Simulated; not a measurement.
# Ni2Si2Nd, a composed functional: a self-consistent calculation at fixed positions

Program: an electronic-structure code (development build), plane waves with its own PAW datasets. The cell is strained, with displaced atoms. It was generated, and needn't be a real material.

## Input

Lengths are in Å, energies in eV and positions fractional. Keys for the starting density, mixing and convergence are left out.

```yaml
crystal:
  lattice:
    - [0.001891, 4.007664, 0.003127]
    - [4.006875, 0.001891, 0.003698]
    - [1.999978, 2.001052, -4.773088]
  atoms:
    - { symbol: Ni, position: [0.732799, 0.251485, 0.493602] }
    - { symbol: Ni, position: [0.257916, 0.746936, 0.496051] }
    - { symbol: Si, position: [0.394813, 0.396464, 0.186566] }
    - { symbol: Si, position: [0.593337, 0.595762, 0.819194] }
    - { symbol: Nd, position: [0.015605, 0.987719, 0.001352] }
kpoints:
  mp_grid: { grid: [5, 5, 4], shift: [0.5, 0.5, 0.0] }
magnetization:
  spin_polarized: false
scf:
  occupations: { method: fermi_dirac }
  lower_state_search: "off"
hamiltonian:
  pseudopotentials: { kind: paw }
  xc: { exchange: { slater: 0.48, rpw86: 0.52 }, correlation: pbesol }
basis:
  ecutwfc: 420
```

## Result

- Free energy: -20123.5563 eV per cell, -4024.7113 eV per atom (its zero depends on the PAW datasets)
- Energy extrapolated to zero smearing: -20123.2713 eV per cell
- Valence electrons: 58
- k-points at the start of the run: 51
- Spin: not polarised

Electrons near each atom are the smooth valence density's integral over a sphere (radii in Å: Ni 1.38, Si 1.40, Nd 1.40). The spheres may overlap, only waves up to 11 Å⁻¹ are summed, and the values aren't ionic charges.

| Atom | Electrons |
|---|---|
| Ni 1 | 17.60 |
| Ni 2 | 17.60 |
| Si 3 | 4.23 |
| Si 4 | 4.20 |
| Nd 5 | 11.68 |

Long-wave Fourier components of the smooth valence density, as its integral over the cell times exp(-iG·r), in electrons:

| h k l | d, Å | Re | Im |
|---|---|---|---|
| 0 0 1 | 4.777 | -19.8 | -1.17 |
| 1 0 0 | 3.698 | 2.90 | -1.00 |
| 0 1 0 | 3.697 | 4.85 | 0.57 |
| 1 0 1 | 3.694 | 7.64 | -0.79 |
| 0 1 1 | 3.693 | 5.28 | 0.56 |
| 1 1 1 | 2.835 | -18.4 | -1.86 |
| 1 -1 0 | 2.832 | -18.5 | -1.66 |
| 0 1 -1 | 2.495 | 5.50 | 0.41 |
| 1 0 -1 | 2.495 | 6.70 | -0.45 |
| 1 0 2 | 2.491 | 2.52 | -0.79 |
| 0 1 2 | 2.491 | 4.87 | 0.30 |
| 1 1 0 | 2.440 | 29.3 | 0.75 |
| 1 -1 1 | 2.436 | 29.1 | 0.50 |
| 1 -1 -1 | 2.436 | 29.2 | -0.96 |

This state isn't known to be the ground state.
